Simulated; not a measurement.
# CH4, a composed functional: a self-consistent calculation at fixed positions

Program: an electronic-structure code (development build), plane waves with its own PAW datasets. The system is an isolated atom, molecule or cluster in a periodic box.

## Input

Lengths are in Å, energies in eV and positions fractional. Keys for the starting density, mixing and convergence are left out.

```yaml
crystal:
  lattice:
    - [10.968329, 0.0, 0.0]
    - [0.0, 10.819875, 0.0]
    - [0.0, 0.0, 11.077714]
  atoms:
    - { symbol: C, position: [0.521157348, 0.487057779, 0.505516498] }
    - { symbol: H, position: [0.536377247, 0.429566364, 0.580431961] }
    - { symbol: H, position: [0.423752276, 0.514068143, 0.498279161] }
    - { symbol: H, position: [0.576247724, 0.570433636, 0.510894924] }
    - { symbol: H, position: [0.546572171, 0.442740861, 0.419568039] }
kpoints:
  mp_grid: { grid: [1, 1, 1], shift: [0, 0, 0] }
magnetization:
  spin_polarized: false
scf:
  occupations: { method: gaussian, width: 0.1025 }
hamiltonian:
  pseudopotentials: { kind: paw }
  xc:
    exchange: pbe
    correlation: pbe
    exx: { coeff: 0.289, omega: 0.125 }
basis:
  ecutwfc: 420
```

## Result

- Free energy: -315.9192 eV per cell, -63.1838 eV per atom (its zero depends on the PAW datasets)
- Valence electrons: 8
- k-points at the start of the run: 1
- Spin: not polarised

Electrons near each atom are the smooth valence density's integral over a sphere (radii in Å: C 1.06, H 0.66). The spheres may overlap, only waves up to 11 Å⁻¹ are summed, and the values aren't ionic charges.

| Atom | Electrons |
|---|---|
| C 1 | 4.62 |
| H 2 | 0.92 |
| H 3 | 0.85 |
| H 4 | 0.88 |
| H 5 | 0.86 |

Long-wave Fourier components of the smooth valence density, as its integral over the cell times exp(-iG·r), in electrons:

| h k l | d, Å | Re | Im |
|---|---|---|---|
| 0 0 1 | 11.078 | -7.48 | 0.19 |
| 1 0 0 | 10.968 | -7.41 | 1.00 |
| 0 1 0 | 10.820 | -7.45 | -0.57 |
| 1 0 1 | 7.794 | 6.91 | -1.10 |
| 1 0 -1 | 7.794 | 6.95 | -0.73 |
| 0 1 1 | 7.740 | 6.99 | 0.30 |
| 0 1 -1 | 7.740 | 6.96 | 0.64 |
| 1 1 0 | 7.703 | 6.98 | -0.33 |
| 1 -1 0 | 7.703 | 6.82 | -1.46 |
| 1 1 1 | 6.324 | -6.52 | 0.49 |
| 1 1 -1 | 6.324 | -6.53 | 0.19 |
| 1 -1 1 | 6.324 | -6.37 | 1.46 |
| 1 -1 -1 | 6.324 | -6.44 | 1.12 |
| 0 0 2 | 5.539 | 6.14 | -0.34 |

This state isn't known to be the ground state.
